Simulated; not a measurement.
# UCO5, a composed functional: a self-consistent calculation at fixed positions

Program: an electronic-structure code (development build), plane waves with its own PAW datasets. The cell matches entry 9004535 of the Crystallography Open Database, at 1.000 times its volume per atom.

## Input

Lengths are in Å, energies in eV and positions fractional. Keys for the starting density, mixing and convergence are left out.

```yaml
crystal:
  lattice:
    - [-2.42, 4.6365, 2.149]
    - [2.42, -4.6365, 2.149]
    - [2.42, 4.6365, -2.149]
  atoms:
    - { symbol: U, position: [0.0, 0.0, 0.0] }
    - { symbol: C, position: [0.3864, 0.8864, 0.5] }
    - { symbol: O, position: [0.8071, 0.9951, 0.812] }
    - { symbol: O, position: [0.1831, 0.9951, 0.188] }
    - { symbol: O, position: [0.5066, 0.7704, 0.2638] }
    - { symbol: O, position: [0.5066, 0.2428, 0.7362] }
    - { symbol: O, position: [0.0795, 0.5795, 0.5] }
kpoints:
  mp_grid: { grid: [5, 6, 4], shift: [0.0, 0.0, 0.0] }
magnetization:
  spin_polarized: false
scf:
  occupations: { method: tetrahedron }
hamiltonian:
  pseudopotentials: { kind: paw }
  xc: { exchange: r2scan, correlation: pbesol }
basis:
  ecutwfc: 500
```

## Result

- Free energy: -17221.5645 eV per cell, -2460.2235 eV per atom (its zero depends on the PAW datasets)
- Valence electrons: 48
- k-points at the start of the run: 62
- Spin: not polarised

Electrons near each atom are the smooth valence density's integral over a sphere (radii in Å: U 1.40, C 1.06, O 0.95). The spheres may overlap, only waves up to 11 Å⁻¹ are summed, and the values aren't ionic charges.

| Atom | Electrons |
|---|---|
| U 1 | 12.18 |
| C 2 | 6.08 |
| O 3 | 5.93 |
| O 4 | 5.93 |
| O 5 | 6.06 |
| O 6 | 6.06 |
| O 7 | 5.99 |

Long-wave Fourier components of the smooth valence density, as the integral over the cell of the density times exp(-iG·r), in electrons:

| h k l | d, Å | Re | Im |
|---|---|---|---|
| 1 -1 1 | 4.636 | 20.0 | 0.00 |
| 0 0 1 | 4.291 | 3.48 | 0.00 |
| 1 -1 0 | 4.291 | 3.48 | 0.00 |
| 0 1 -1 | 3.900 | 3.93 | -3.54 |
| 1 0 0 | 3.900 | 3.93 | -3.54 |
| 0 1 0 | 3.214 | 13.6 | 3.82 |
| 1 0 -1 | 3.214 | 13.6 | 3.82 |
| 0 1 -2 | 2.641 | -3.14 | 2.84 |
| 1 0 1 | 2.641 | -3.14 | 2.84 |
| 1 -2 1 | 2.641 | -3.14 | -2.84 |
| 2 -1 0 | 2.641 | -3.14 | 2.84 |
| 1 -1 2 | 2.605 | -9.83 | 0.00 |
| 2 -2 1 | 2.605 | -9.83 | 0.00 |
| 1 -2 2 | 2.509 | -9.09 | 2.87 |

This state isn't known to be the ground state.
